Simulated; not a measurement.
# Y2C2O8, r2SCAN: a self-consistent calculation at fixed positions

Program: an electronic-structure code (development build), plane waves with its own PAW datasets. The cell is a slab in vacuum. It was generated, and needn't be a real material.

## Input

Lengths are in Å, energies in eV and positions fractional. Keys for the starting density, mixing and convergence are left out.

```yaml
crystal:
  lattice:
    - [5.526542, 0.0, 0.0]
    - [-2.418781, -4.833368, 0.0]
    - [0.0, 0.0, 14.355205]
  atoms:
    - { symbol: "Y", position: [0.892753, 0.640129, 0.136913] }
    - { symbol: "Y", position: [0.34803, 0.577805, 0.293584] }
    - { symbol: C, position: [0.845188, 0.087013, 0.295993] }
    - { symbol: C, position: [0.391981, 0.124689, 0.136728] }
    - { symbol: O, position: [0.789744, 0.859183, 0.237785] }
    - { symbol: O, position: [0.291595, 0.85771, 0.18736] }
    - { symbol: O, position: [0.161593, 0.611812, 0.028115] }
    - { symbol: O, position: [0.161948, 0.087036, 0.07544] }
    - { symbol: O, position: [0.454386, 0.373473, 0.193673] }
    - { symbol: O, position: [0.644755, 0.733385, 0.026525] }
    - { symbol: O, position: [0.628223, 0.221238, 0.074476] }
    - { symbol: O, position: [0.949747, 0.370714, 0.236918] }
kpoints:
  mp_grid: { grid: [4, 4, 1], shift: [0.0, 0.0, 0.0] }
magnetization:
  spin_polarized: false
scf:
  occupations: { method: fermi_dirac, width: 0.0149 }
  lower_state_search: "off"
hamiltonian:
  pseudopotentials: { kind: paw }
  xc: r2scan
basis:
  ecutwfc: 500
```

## Result

- Free energy: -12759.5312 eV per cell, -1063.2943 eV per atom (its zero depends on the PAW datasets)
- Energy extrapolated to zero smearing: -12759.5279 eV per cell
- Valence electrons: 78
- k-points at the start of the run: 10
- Spin: not polarised

Electrons near each atom are the smooth valence density's integral over a sphere (radii in Å: Y 1.40, C 1.06, O 0.95). The spheres may overlap, only waves up to 11 Å⁻¹ are summed, and the values aren't ionic charges.

| Atom | Electrons |
|---|---|
| Y 1 | 9.34 |
| Y 2 | 9.04 |
| C 3 | 3.87 |
| C 4 | 4.67 |
| O 5 | 5.85 |
| O 6 | 5.85 |
| O 7 | 5.23 |
| O 8 | 5.58 |
| O 9 | 5.86 |
| O 10 | 5.19 |
| O 11 | 5.63 |
| O 12 | 5.73 |

Long-wave Fourier components of the smooth valence density, as its integral over the cell times exp(-iG·r), in electrons:

| h k l | d, Å | Re | Im |
|---|---|---|---|
| 0 0 1 | 14.355 | 33.4 | -54.8 |
| 0 0 2 | 7.178 | -15.0 | -28.7 |
| 1 0 0 | 4.942 | -0.27 | -1.41 |
| 0 1 0 | 4.833 | -6.69 | 7.09 |
| 0 0 3 | 4.785 | -2.40 | 1.25 |
| 1 0 1 | 4.673 | -1.10 | -0.47 |
| 1 0 -1 | 4.673 | 0.88 | -0.03 |
| 1 -1 0 | 4.649 | 0.23 | -0.78 |
| 0 1 1 | 4.581 | 2.46 | 8.76 |
| 0 1 -1 | 4.581 | -3.72 | -1.29 |
| 1 -1 1 | 4.423 | -0.29 | -11.7 |
| 1 -1 -1 | 4.423 | -1.87 | -10.4 |
| 1 0 2 | 4.071 | -0.83 | -0.43 |
| 1 0 -2 | 4.071 | -0.64 | 0.65 |

This state isn't known to be the ground state.
